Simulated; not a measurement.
# Rb2O6H2, PBE: a self-consistent calculation at fixed positions

Program: an electronic-structure code (development build), plane waves with its own PAW datasets. The cell is a known structure type with other elements put in, then strained and with its atoms displaced. It was generated, and needn't be a real material.

## Input

Lengths are in Å, energies in eV and positions fractional. Keys for the starting density, mixing and convergence are left out.

```yaml
crystal:
  lattice:
    - [5.610397, 0.023928, -0.008966]
    - [0.021876, 5.007857, 0.034376]
    - [-0.007591, 0.031835, 4.677627]
  atoms:
    - { symbol: Rb, position: [0.998348, 0.490087, 0.596618] }
    - { symbol: Rb, position: [0.496194, 0.004313, 0.379224] }
    - { symbol: O, position: [0.006413, 0.989031, 0.25682] }
    - { symbol: O, position: [0.489271, 0.500264, 0.756436] }
    - { symbol: O, position: [0.20025, 0.982243, 0.881298] }
    - { symbol: O, position: [0.805217, 0.012476, 0.857343] }
    - { symbol: O, position: [0.687248, 0.508036, 0.130462] }
    - { symbol: O, position: [0.307366, 0.490992, 0.159738] }
    - { symbol: H, position: [0.001744, 0.009306, 0.978393] }
    - { symbol: H, position: [0.478376, 0.491603, 0.992312] }
kpoints:
  mp_grid: { grid: [3, 4, 4], shift: [0.0, 0.0, 0.0] }
magnetization:
  spin_polarized: false
scf:
  occupations: { method: fermi_dirac }
  lower_state_search: "off"
hamiltonian:
  pseudopotentials: { kind: paw }
  xc: pbe
basis:
  ecutwfc: 420
```

## Result

- Free energy: -9951.9645 eV per cell, -995.1965 eV per atom (its zero depends on the PAW datasets)
- Energy extrapolated to zero smearing: -9951.6693 eV per cell
- Valence electrons: 56
- k-points at the start of the run: 26
- Spin: not polarised

Electrons near each atom are the smooth valence density's integral over a sphere (radii in Å: Rb 1.40, O 0.95, H 0.66). The spheres may overlap, only waves up to 11 Å⁻¹ are summed, and the values aren't ionic charges.

| Atom | Electrons |
|---|---|
| Rb 1 | 7.50 |
| Rb 2 | 7.50 |
| O 3 | 5.32 |
| O 4 | 5.43 |
| O 5 | 5.35 |
| O 6 | 5.35 |
| O 7 | 5.28 |
| O 8 | 5.35 |
| H 9 | 0.88 |
| H 10 | 0.99 |

Long-wave Fourier components of the smooth valence density, as its integral over the cell times exp(-iG·r), in electrons:

| h k l | d, Å | Re | Im |
|---|---|---|---|
| 1 0 0 | 5.610 | -0.51 | -0.94 |
| 0 1 0 | 5.007 | -0.01 | -0.14 |
| 0 0 1 | 4.677 | 5.36 | -1.18 |
| 1 1 0 | 3.752 | 7.47 | 0.28 |
| 1 -1 0 | 3.720 | 6.68 | -0.07 |
| 1 0 -1 | 3.598 | 0.06 | -1.89 |
| 1 0 1 | 3.587 | -1.95 | 1.94 |
| 0 1 1 | 3.442 | 1.02 | -0.83 |
| 0 1 -1 | 3.395 | 0.45 | 1.65 |
| 1 1 1 | 2.938 | 11.4 | 0.40 |
| 1 -1 -1 | 2.929 | 11.6 | -0.20 |
| 1 1 -1 | 2.915 | 11.1 | -1.69 |
| 1 -1 1 | 2.894 | 9.68 | -1.64 |
| 2 0 0 | 2.805 | 4.25 | 0.67 |

This state isn't known to be the ground state.
